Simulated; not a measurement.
# Au2In4Yb2, PBE: a self-consistent calculation at fixed positions

Program: an electronic-structure code (development build), plane waves with its own PAW datasets. The cell is strained, with displaced atoms. It was generated, and needn't be a real material.

## Input

Lengths are in Å, energies in eV and positions fractional. Keys for the starting density, mixing and convergence are left out.

```yaml
crystal:
  lattice:
    - [4.524735, -0.172845, 0.139495]
    - [2.466415, -5.431343, -0.121815]
    - [-0.231074, -0.2688, -7.426433]
  atoms:
    - { symbol: Au, position: [0.765228, 0.42995, 0.72339] }
    - { symbol: Au, position: [0.219652, 0.571002, 0.261298] }
    - { symbol: In, position: [0.355974, 0.247682, 0.956527] }
    - { symbol: In, position: [0.6166, 0.717486, 0.437925] }
    - { symbol: In, position: [0.65837, 0.758419, 0.055576] }
    - { symbol: In, position: [0.356104, 0.252884, 0.558003] }
    - { symbol: Yb, position: [0.047205, 0.861859, 0.751753] }
    - { symbol: Yb, position: [0.955501, 0.139418, 0.215071] }
kpoints:
  mp_grid: { grid: [5, 4, 3], shift: [0.5, 0.5, 0.5] }
magnetization:
  spin_polarized: false
scf:
  occupations: { method: fermi_dirac }
  lower_state_search: "off"
hamiltonian:
  pseudopotentials: { kind: paw }
  xc: pbe
basis:
  ecutwfc: 420
```

## Result

- Free energy: -76282.8210 eV per cell, -9535.3526 eV per atom (its zero depends on the PAW datasets)
- Energy extrapolated to zero smearing: -76282.7065 eV per cell
- Valence electrons: 138
- k-points at the start of the run: 30
- Spin: not polarised

Electrons near each atom are the smooth valence density's integral over a sphere (radii in Å: Au 1.40, In 1.40, Yb 1.40). The spheres may overlap, only waves up to 11 Å⁻¹ are summed, and the values aren't ionic charges.

| Atom | Electrons |
|---|---|
| Au 1 | 17.99 |
| Au 2 | 18.01 |
| In 3 | 11.64 |
| In 4 | 11.70 |
| In 5 | 11.66 |
| In 6 | 11.60 |
| Yb 7 | 22.03 |
| Yb 8 | 22.07 |

Long-wave Fourier components of the smooth valence density, as its integral over the cell times exp(-iG·r), in electrons:

| h k l | d, Å | Re | Im |
|---|---|---|---|
| 0 0 1 | 7.400 | 1.46 | -0.79 |
| 0 1 0 | 5.322 | -4.07 | -0.27 |
| 0 1 1 | 4.484 | 5.15 | -1.40 |
| 1 1 0 | 4.275 | 12.7 | -1.23 |
| 0 1 -1 | 4.174 | 12.4 | -3.49 |
| 1 0 0 | 4.037 | 16.8 | -0.72 |
| 1 1 -1 | 3.755 | 0.79 | 0.25 |
| 0 0 2 | 3.700 | -34.0 | -10.7 |
| 1 0 -1 | 3.682 | 12.5 | 1.27 |
| 1 1 1 | 3.651 | -2.79 | 3.62 |
| 1 0 1 | 3.420 | -2.15 | 0.75 |
| 0 1 2 | 3.152 | -10.0 | -6.09 |
| 0 1 -2 | 2.936 | 8.75 | 0.98 |
| 1 2 0 | 2.903 | 7.69 | 1.93 |

This state isn't known to be the ground state.
